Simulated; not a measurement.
# Ge2Ce2Cu2, PBE: a self-consistent calculation at fixed positions

Program: an electronic-structure code (development build), plane waves with its own PAW datasets. The cell matches entry 7221499 of the Crystallography Open Database, at 1.026 times its volume per atom.

## Input

Lengths are in Å, energies in eV and positions fractional. Keys for the starting density, mixing and convergence are left out.

```yaml
crystal:
  lattice:
    - [2.164071, 3.74828, 0.0]
    - [-2.164071, 3.74828, 0.0]
    - [0.0, 0.0, 7.957403]
  atoms:
    - { symbol: Ge, position: [0.3333, 0.3334, 0.25] }
    - { symbol: Ge, position: [0.6666, 0.6667, 0.75] }
    - { symbol: Ce, position: [0.0, 0.0, 0.0] }
    - { symbol: Ce, position: [0.0, 0.0, 0.5] }
    - { symbol: Cu, position: [0.3333, 0.3334, 0.75] }
    - { symbol: Cu, position: [0.6666, 0.6667, 0.25] }
kpoints:
  mp_grid: { grid: [5, 5, 3], shift: [0.0, 0.0, 0.5] }
magnetization:
  spin_polarized: false
scf:
  occupations: { method: fermi_dirac }
  lower_state_search: "off"
hamiltonian:
  pseudopotentials: { kind: paw }
  xc: pbe
basis:
  ecutwfc: 420
```

## Result

- Free energy: -34995.0969 eV per cell, -5832.5162 eV per atom (its zero depends on the PAW datasets)
- Energy extrapolated to zero smearing: -34994.8433 eV per cell
- Valence electrons: 90
- k-points at the start of the run: 18
- Spin: not polarised

Electrons near each atom are the smooth valence density's integral over a sphere (radii in Å: Ge 1.40, Ce 1.40, Cu 1.40). The spheres may overlap, only waves up to 11 Å⁻¹ are summed, and the values aren't ionic charges.

| Atom | Electrons |
|---|---|
| Ge 1 | 13.07 |
| Ge 2 | 13.07 |
| Ce 3 | 9.36 |
| Ce 4 | 9.36 |
| Cu 5 | 18.59 |
| Cu 6 | 18.59 |

Long-wave Fourier components of the smooth valence density, as its integral over the cell times exp(-iG·r), in electrons:

| h k l | d, Å | Re | Im |
|---|---|---|---|
| 0 0 2 | 3.979 | -41.2 | 0.00 |
| 0 1 0 | 3.748 | -14.3 | 0.01 |
| 1 0 0 | 3.748 | -14.3 | -0.01 |
| 1 1 0 | 3.748 | -14.3 | 0.00 |
| 0 1 1 | 3.391 | 8.55 | 0.00 |
| 0 1 -1 | 3.391 | -8.55 | 0.00 |
| 1 0 1 | 3.391 | 8.55 | 0.00 |
| 1 0 -1 | 3.391 | -8.55 | 0.00 |
| 1 1 1 | 3.391 | -8.55 | 0.00 |
| 1 1 -1 | 3.391 | 8.55 | 0.00 |
| 0 1 2 | 2.728 | 30.6 | -0.01 |
| 0 1 -2 | 2.728 | 30.6 | -0.01 |
| 1 0 2 | 2.728 | 30.6 | 0.01 |
| 1 0 -2 | 2.728 | 30.6 | 0.01 |

This state isn't known to be the ground state.
